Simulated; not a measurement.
# Ni4Sb4S4, a composed functional: a self-consistent calculation at fixed positions

Program: an electronic-structure code (development build), plane waves with its own PAW datasets. The cell is a known structure type with other elements put in, then strained and with its atoms displaced. It was generated, and needn't be a real material.

## Input

Lengths are in Å, energies in eV and positions fractional. Keys for the starting density, mixing and convergence are left out.

```yaml
crystal:
  lattice:
    - [6.004551, -0.038078, 0.04302]
    - [-0.037509, 5.924205, 0.090826]
    - [2.301821, 0.071068, 5.508376]
  atoms:
    - { symbol: Ni, position: [0.683234, 0.02177, 0.29142] }
    - { symbol: Ni, position: [0.295741, 0.520534, 0.210029] }
    - { symbol: Ni, position: [0.296042, 0.945936, 0.655836] }
    - { symbol: Ni, position: [0.647722, 0.480159, 0.837134] }
    - { symbol: Sb, position: [0.177652, 0.129359, 0.147647] }
    - { symbol: Sb, position: [0.869945, 0.633781, 0.36521] }
    - { symbol: Sb, position: [0.887727, 0.872309, 0.831131] }
    - { symbol: Sb, position: [0.148011, 0.371392, 0.622473] }
    - { symbol: S, position: [0.717083, 0.135902, 0.657345] }
    - { symbol: S, position: [0.374461, 0.657498, 0.79305] }
    - { symbol: S, position: [0.319478, 0.861476, 0.322189] }
    - { symbol: S, position: [0.649179, 0.396699, 0.174194] }
kpoints:
  mp_grid: { grid: [3, 3, 4], shift: [0.0, 0.5, 0.0] }
magnetization:
  spin_polarized: false
scf:
  occupations: { method: methfessel_paxton, width: 0.2331 }
  lower_state_search: "off"
hamiltonian:
  pseudopotentials: { kind: paw }
  xc:
    exchange: { pbe: { weight: 1.0, kappa: 0.728, mu: 0.1203 } }
    correlation: pbe
basis:
  ecutwfc: 420
```

## Result

- Free energy: -52298.6909 eV per cell, -4358.2242 eV per atom (its zero depends on the PAW datasets)
- Energy extrapolated to zero smearing: -52298.6896 eV per cell
- Valence electrons: 156
- k-points at the start of the run: 19
- Spin: not polarised

Electrons near each atom are the smooth valence density's integral over a sphere (radii in Å: Ni 1.38, Sb 1.40, S 1.32). The spheres may overlap, only waves up to 11 Å⁻¹ are summed, and the values aren't ionic charges.

| Atom | Electrons |
|---|---|
| Ni 1 | 17.82 |
| Ni 2 | 18.45 |
| Ni 3 | 18.60 |
| Ni 4 | 18.41 |
| Sb 5 | 13.26 |
| Sb 6 | 13.17 |
| Sb 7 | 13.33 |
| Sb 8 | 13.16 |
| S 9 | 5.48 |
| S 10 | 5.77 |
| S 11 | 5.93 |
| S 12 | 5.65 |

Long-wave Fourier components of the smooth valence density, as its integral over the cell times exp(-iG·r), in electrons:

| h k l | d, Å | Re | Im |
|---|---|---|---|
| 0 1 0 | 5.922 | -0.71 | 4.70 |
| 1 0 0 | 5.522 | -3.93 | -6.55 |
| 0 0 1 | 5.490 | -5.59 | -3.80 |
| 1 0 1 | 4.995 | -7.69 | 7.87 |
| 0 1 1 | 4.090 | -14.1 | -2.89 |
| 1 -1 0 | 4.087 | 9.12 | -1.14 |
| 1 1 0 | 3.992 | -0.29 | 2.42 |
| 0 1 -1 | 3.965 | -5.16 | -3.77 |
| 1 1 1 | 3.831 | 46.5 | 12.4 |
| 1 -1 1 | 3.805 | 46.1 | 2.09 |
| 1 0 -1 | 3.299 | -3.09 | 4.63 |
| 2 0 1 | 2.981 | 4.74 | 4.61 |
| 1 0 2 | 2.965 | -41.6 | -2.27 |
| 0 2 0 | 2.961 | 46.5 | 4.91 |

This state isn't known to be the ground state.
